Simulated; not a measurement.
# KBr, a composed functional: a self-consistent calculation at fixed positions

Program: an electronic-structure code (development build), plane waves with its own PAW datasets. The cell is strained, with displaced atoms. It was generated, and needn't be a real material.

## Input

Lengths are in Å, energies in eV and positions fractional. Keys for the starting density, mixing and convergence are left out.

```yaml
crystal:
  lattice:
    - [0.002275, 3.340503, 3.342982]
    - [3.342815, -0.003824, 3.349081]
    - [3.339219, 3.343006, -0.000228]
  atoms:
    - { symbol: K, position: [0.00831, 0.971778, 0.000144] }
    - { symbol: Br, position: [0.412795, 0.512658, 0.521411] }
kpoints:
  mp_grid: { grid: [5, 5, 5], shift: [0.5, 0.5, 0.5] }
magnetization:
  spin_polarized: false
scf:
  occupations: { method: fermi_dirac, width: 0.0115 }
  lower_state_search: "off"
hamiltonian:
  pseudopotentials: { kind: paw }
  xc: { exchange: { pbe: 0.11, rpbe: 0.89 }, correlation: lda }
basis:
  ecutwfc: 420
```

## Result

- Free energy: -4394.3781 eV per cell, -2197.1891 eV per atom (its zero depends on the PAW datasets)
- Energy extrapolated to zero smearing: -4394.3781 eV per cell
- Valence electrons: 16
- k-points at the start of the run: 63
- Spin: not polarised

Electrons near each atom are the smooth valence density's integral over a sphere (radii in Å: K 1.40, Br 1.40). The spheres may overlap, only waves up to 11 Å⁻¹ are summed, and the values aren't ionic charges.

| Atom | Electrons |
|---|---|
| K 1 | 7.83 |
| Br 2 | 6.16 |

Long-wave Fourier components of the smooth valence density, as its integral over the cell times exp(-iG·r), in electrons:

| h k l | d, Å | Re | Im |
|---|---|---|---|
| 0 1 0 | 3.866 | 1.76 | 1.42 |
| 0 0 1 | 3.860 | 1.88 | 0.57 |
| 1 1 1 | 3.860 | 2.03 | -0.64 |
| 1 0 0 | 3.856 | 2.47 | -2.54 |
| 1 1 0 | 3.346 | 8.66 | 2.30 |
| 1 0 1 | 3.344 | 8.77 | 1.13 |
| 0 1 1 | 3.340 | 8.90 | 0.21 |
| 0 1 -1 | 2.367 | 5.40 | 0.78 |
| 1 2 1 | 2.366 | 5.23 | 1.55 |
| 1 -1 0 | 2.364 | 5.05 | 0.04 |
| 2 1 1 | 2.363 | 4.87 | 1.49 |
| 1 1 2 | 2.362 | 5.38 | 0.79 |
| 1 0 -1 | 2.362 | 5.09 | 0.79 |
| 1 2 0 | 2.019 | 2.18 | 0.61 |

This state isn't known to be the ground state.
